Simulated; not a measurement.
# Lu2O2Au2, CAM-B3LYP: a self-consistent calculation at fixed positions

Program: an electronic-structure code (development build), plane waves with its own PAW datasets. The cell is a known structure type with other elements put in, at an estimated volume. It was generated, and needn't be a real material.

## Input

Lengths are in Å, energies in eV and positions fractional. Keys for the starting density, mixing and convergence are left out.

```yaml
crystal:
  lattice:
    - [3.478145, 0.0, 0.0]
    - [0.0, 3.478145, 0.0]
    - [0.0, 0.0, 7.889934]
  atoms:
    - { symbol: Lu, position: [0.0, 0.5, 0.13] }
    - { symbol: Lu, position: [0.5, 0.0, 0.87] }
    - { symbol: O, position: [0.0, 0.0, 0.0] }
    - { symbol: O, position: [0.5, 0.5, 0.0] }
    - { symbol: Au, position: [0.0, 0.5, 0.67] }
    - { symbol: Au, position: [0.5, 0.0, 0.33] }
kpoints:
  mp_grid: { grid: [3, 3, 1], shift: [0, 0, 0] }
magnetization:
  spin_polarized: false
scf:
  occupations: { method: fermi_dirac, width: 0.0896 }
hamiltonian:
  pseudopotentials: { kind: paw }
  xc: cam_b3lyp
basis:
  ecutwfc: 420
```

## Result

The hybrid ran on the mesh above. Its free energy and density were then corrected to a 5×5×3 mesh, by adding the change that a BLYP run showed between the two meshes.

- Free energy: -57022.9487 eV per cell, -9503.8248 eV per atom (its zero depends on the PAW datasets)
- Valence electrons: 100
- k-points at the start of the run: 3
- Spin: not polarised

Electrons near each atom are the smooth valence density's integral over a sphere (radii in Å: Lu 1.40, O 0.95, Au 1.40). The spheres may overlap, only waves up to 11 Å⁻¹ are summed, and the values aren't ionic charges.

| Atom | Electrons |
|---|---|
| Lu 1 | 23.74 |
| Lu 2 | 23.74 |
| O 3 | 6.07 |
| O 4 | 6.07 |
| Au 5 | 17.90 |
| Au 6 | 17.90 |

Long-wave Fourier components of the smooth valence density, as its integral over the cell times exp(-iG·r), in electrons:

| h k l | d, Å | Re | Im |
|---|---|---|---|
| 0 0 1 | 7.890 | 26.6 | 0.00 |
| 0 0 2 | 3.945 | -7.49 | 0.00 |
| 0 1 1 | 3.183 | 0.00 | 4.21 |
| 0 1 -1 | 3.183 | 0.00 | -4.21 |
| 1 0 1 | 3.183 | 0.00 | -4.21 |
| 1 0 -1 | 3.183 | 0.00 | 4.21 |
| 0 0 3 | 2.630 | 4.46 | 0.00 |
| 0 1 2 | 2.609 | 0.00 | 48.9 |
| 0 1 -2 | 2.609 | 0.00 | -48.9 |
| 1 0 2 | 2.609 | 0.00 | -48.9 |
| 1 0 -2 | 2.609 | 0.00 | 48.9 |
| 1 1 0 | 2.459 | -41.4 | 0.00 |
| 1 -1 0 | 2.459 | -41.4 | 0.00 |
| 1 1 1 | 2.348 | -3.71 | 0.00 |

This state isn't known to be the ground state.
